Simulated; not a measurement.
# Sm2P4Cu2, a composed functional: a self-consistent calculation at fixed positions

Program: an electronic-structure code (development build), plane waves with its own PAW datasets. The cell matches entry 1536027 of the Crystallography Open Database, at 1.014 times its volume per atom.

## Input

Lengths are in Å, energies in eV and positions fractional. Keys for the starting density, mixing and convergence are left out.

```yaml
crystal:
  lattice:
    - [0.0, 3.857082, 0.0]
    - [3.857082, 0.0, 0.0]
    - [1.928541, 1.928541, -9.76126]
  atoms:
    - { symbol: Sm, position: [0.117, 0.117, 0.766] }
    - { symbol: Sm, position: [0.883, 0.883, 0.234] }
    - { symbol: P, position: [0.342, 0.342, 0.316] }
    - { symbol: P, position: [0.658, 0.658, 0.684] }
    - { symbol: Cu, position: [0.75, 0.25, 0.5] }
    - { symbol: Cu, position: [0.25, 0.75, 0.5] }
    - { symbol: P, position: [0.5, 0.0, 0.0] }
    - { symbol: P, position: [0.0, 0.5, 0.0] }
kpoints:
  mp_grid: { grid: [5, 5, 2], shift: [0.5, 0.5, 0.5] }
magnetization:
  spin_polarized: false
scf:
  occupations: { method: fermi_dirac }
  lower_state_search: "off"
hamiltonian:
  pseudopotentials: { kind: paw }
  xc: { exchange: pbe, correlation: pbe }
basis:
  ecutwfc: 420
```

## Result

- Free energy: -32759.4303 eV per cell, -4094.9288 eV per atom (its zero depends on the PAW datasets)
- Energy extrapolated to zero smearing: -32758.7203 eV per cell
- Valence electrons: 90
- k-points at the start of the run: 15
- Spin: not polarised

Electrons near each atom are the smooth valence density's integral over a sphere (radii in Å: Sm 1.40, P 1.39, Cu 1.40). The spheres may overlap, only waves up to 11 Å⁻¹ are summed, and the values aren't ionic charges.

| Atom | Electrons |
|---|---|
| Sm 1 | 13.77 |
| Sm 2 | 13.77 |
| P 3 | 4.56 |
| P 4 | 4.56 |
| Cu 5 | 18.46 |
| Cu 6 | 18.46 |
| P 7 | 4.30 |
| P 8 | 4.30 |

Long-wave Fourier components of the smooth valence density, as its integral over the cell times exp(-iG·r), in electrons:

| h k l | d, Å | Re | Im |
|---|---|---|---|
| 0 0 1 | 9.761 | -28.5 | 0.00 |
| 0 0 2 | 4.881 | 12.0 | 0.00 |
| 0 1 0 | 3.784 | 12.7 | 0.00 |
| 0 1 1 | 3.784 | 12.7 | 0.00 |
| 1 0 0 | 3.784 | 12.7 | 0.00 |
| 1 0 1 | 3.784 | 12.7 | 0.00 |
| 0 1 2 | 3.318 | -6.93 | 0.00 |
| 0 1 -1 | 3.318 | -6.93 | 0.00 |
| 1 0 2 | 3.318 | -6.93 | 0.00 |
| 1 0 -1 | 3.318 | -6.93 | 0.00 |
| 0 0 3 | 3.254 | -27.7 | 0.00 |
| 0 1 3 | 2.744 | -14.2 | 0.00 |
| 0 1 -2 | 2.744 | -14.2 | 0.00 |
| 1 0 3 | 2.744 | -14.2 | 0.00 |

This state isn't known to be the ground state.
